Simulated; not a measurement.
# FeSnCo2, PBE: a self-consistent calculation at fixed positions

Program: an electronic-structure code (development build), plane waves with its own PAW datasets. The cell is a known structure type with other elements put in, then strained and with its atoms displaced. It was generated, and needn't be a real material.

## Input

Lengths are in Å, energies in eV and positions fractional. Keys for the starting density, mixing and convergence are left out.

```yaml
crystal:
  lattice:
    - [-0.019941, 2.890081, 2.889111]
    - [2.909155, 0.002603, 2.866567]
    - [2.956143, 2.914525, -0.044385]
  atoms:
    - { symbol: Fe, position: [0.005423, 0.940025, 0.060951] }
    - { symbol: Sn, position: [0.522758, 0.448012, 0.496564] }
    - { symbol: Co, position: [0.220336, 0.299248, 0.187349] }
    - { symbol: Co, position: [0.79137, 0.770649, 0.722674] }
kpoints:
  mp_grid: { grid: [5, 5, 5], shift: [0.0, 0.5, 0.5] }
magnetization:
  spin_polarized: false
scf:
  occupations: { method: fermi_dirac }
  lower_state_search: "off"
hamiltonian:
  pseudopotentials: { kind: paw }
  xc: pbe
basis:
  ecutwfc: 420
```

## Result

- Free energy: -20754.8569 eV per cell, -5188.7142 eV per atom (its zero depends on the PAW datasets)
- Energy extrapolated to zero smearing: -20754.7043 eV per cell
- Valence electrons: 64
- k-points at the start of the run: 63
- Spin: not polarised

Electrons near each atom are the smooth valence density's integral over a sphere (radii in Å: Fe 1.40, Sn 1.40, Co 1.39). The spheres may overlap, only waves up to 11 Å⁻¹ are summed, and the values aren't ionic charges.

| Atom | Electrons |
|---|---|
| Fe 1 | 16.11 |
| Sn 2 | 12.87 |
| Co 3 | 17.25 |
| Co 4 | 17.20 |

Long-wave Fourier components of the smooth valence density, as the integral over the cell of the density times exp(-iG·r), in electrons:

| h k l | d, Å | Re | Im |
|---|---|---|---|
| 0 0 1 | 3.410 | 5.19 | -3.94 |
| 1 0 0 | 3.372 | 9.26 | 0.66 |
| 1 1 1 | 3.341 | -3.06 | -2.48 |
| 0 1 0 | 3.338 | 0.53 | 2.13 |
| 0 1 1 | 2.942 | -6.11 | 1.11 |
| 1 0 1 | 2.901 | -4.63 | -11.3 |
| 1 1 0 | 2.899 | -5.45 | 11.6 |
| 1 0 -1 | 2.089 | 32.3 | -4.11 |
| 1 1 2 | 2.075 | 30.9 | 3.29 |
| 0 1 -1 | 2.058 | 28.2 | -1.73 |
| 1 -1 0 | 2.056 | 31.0 | -2.46 |
| 2 1 1 | 2.043 | 31.2 | -0.49 |
| 1 2 1 | 2.042 | 31.6 | 1.84 |
| 0 1 2 | 1.786 | 0.65 | -5.24 |

This state isn't known to be the ground state. Spin polarisation was switched off, and a magnetic state may lie much lower.
